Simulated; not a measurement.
# RbAs4O6Br, a composed functional: a self-consistent calculation at fixed positions

Program: an electronic-structure code (development build), plane waves with its own PAW datasets. The cell is a slab in vacuum. It was generated, and needn't be a real material.

## Input

Lengths are in Å, energies in eV and positions fractional. Keys for the starting density, mixing and convergence are left out.

```yaml
crystal:
  lattice:
    - [5.348084, 0.0, 0.0]
    - [-0.211947, 9.20473, 0.0]
    - [0.0, 0.0, 20.25295768]
  atoms:
    - { symbol: Rb, position: [0.405729, 0.513669, 0.56560365] }
    - { symbol: As, position: [0.936972, 0.206942, 0.50146555] }
    - { symbol: As, position: [0.417062, 0.201366, 0.42306627] }
    - { symbol: As, position: [0.939077, 0.775943, 0.51095242] }
    - { symbol: As, position: [0.413757, 0.768043, 0.41969179] }
    - { symbol: O, position: [0.166324, 0.308635, 0.46365664] }
    - { symbol: O, position: [0.937543, 0.289478, 0.57096307] }
    - { symbol: O, position: [0.665177, 0.306654, 0.45620459] }
    - { symbol: O, position: [0.678909, 0.676597, 0.46267802] }
    - { symbol: O, position: [0.933718, 0.680082, 0.58030821] }
    - { symbol: O, position: [0.192208, 0.683393, 0.46174453] }
    - { symbol: Br, position: [0.459218, 0.995572, 0.57212775] }
kpoints:
  mp_grid: { grid: [4, 2, 1], shift: [0.5, 0.0, 0.0] }
magnetization:
  spin_polarized: false
scf:
  occupations: { method: cold, width: 0.0191 }
  lower_state_search: "off"
hamiltonian:
  pseudopotentials: { kind: paw }
  xc:
    exchange: { pbe: { weight: 1.0, kappa: 1.283, mu: 0.1253 } }
    correlation: pbesol
efield:
  axis: 3
  dipole_correction: true
basis:
  ecutwfc: 420
```

## Result

- Free energy: -28585.5973 eV per cell, -2382.1331 eV per atom (its zero depends on the PAW datasets)
- Energy extrapolated to zero smearing: -28585.5973 eV per cell
- Valence electrons: 112
- k-points at the start of the run: 4
- Spin: not polarised

Electrons near each atom are the smooth valence density's integral over a sphere (radii in Å: Rb 1.40, As 1.40, O 0.95, Br 1.40). The spheres may overlap, only waves up to 11 Å⁻¹ are summed, and the values aren't ionic charges.

| Atom | Electrons |
|---|---|
| Rb 1 | 7.45 |
| As 2 | 15.79 |
| As 3 | 14.44 |
| As 4 | 15.07 |
| As 5 | 14.83 |
| O 6 | 5.77 |
| O 7 | 5.75 |
| O 8 | 5.67 |
| O 9 | 5.63 |
| O 10 | 5.67 |
| O 11 | 5.83 |
| Br 12 | 5.88 |

Long-wave Fourier components of the smooth valence density, as the integral over the cell of the density times exp(-iG·r), in electrons:

| h k l | d, Å | Re | Im |
|---|---|---|---|
| 0 0 1 | 20.253 | -104 | -6.48 |
| 0 0 2 | 10.127 | 81.4 | 11.7 |
| 0 1 0 | 9.205 | -2.76 | 0.96 |
| 0 1 1 | 8.380 | 1.73 | -3.02 |
| 0 1 -1 | 8.380 | 3.73 | 1.84 |
| 0 1 2 | 6.811 | -0.61 | 3.55 |
| 0 1 -2 | 6.811 | -4.43 | -4.26 |
| 0 0 3 | 6.751 | -51.4 | -14.7 |
| 0 1 3 | 5.444 | -0.78 | -2.39 |
| 0 1 -3 | 5.444 | 4.56 | 5.17 |
| 1 0 0 | 5.347 | 0.93 | -3.95 |
| 1 0 1 | 5.170 | -9.67 | 14.3 |
| 1 0 -1 | 5.170 | 2.83 | -9.34 |
| 0 0 4 | 5.063 | 21.6 | 15.3 |

This state isn't known to be the ground state.
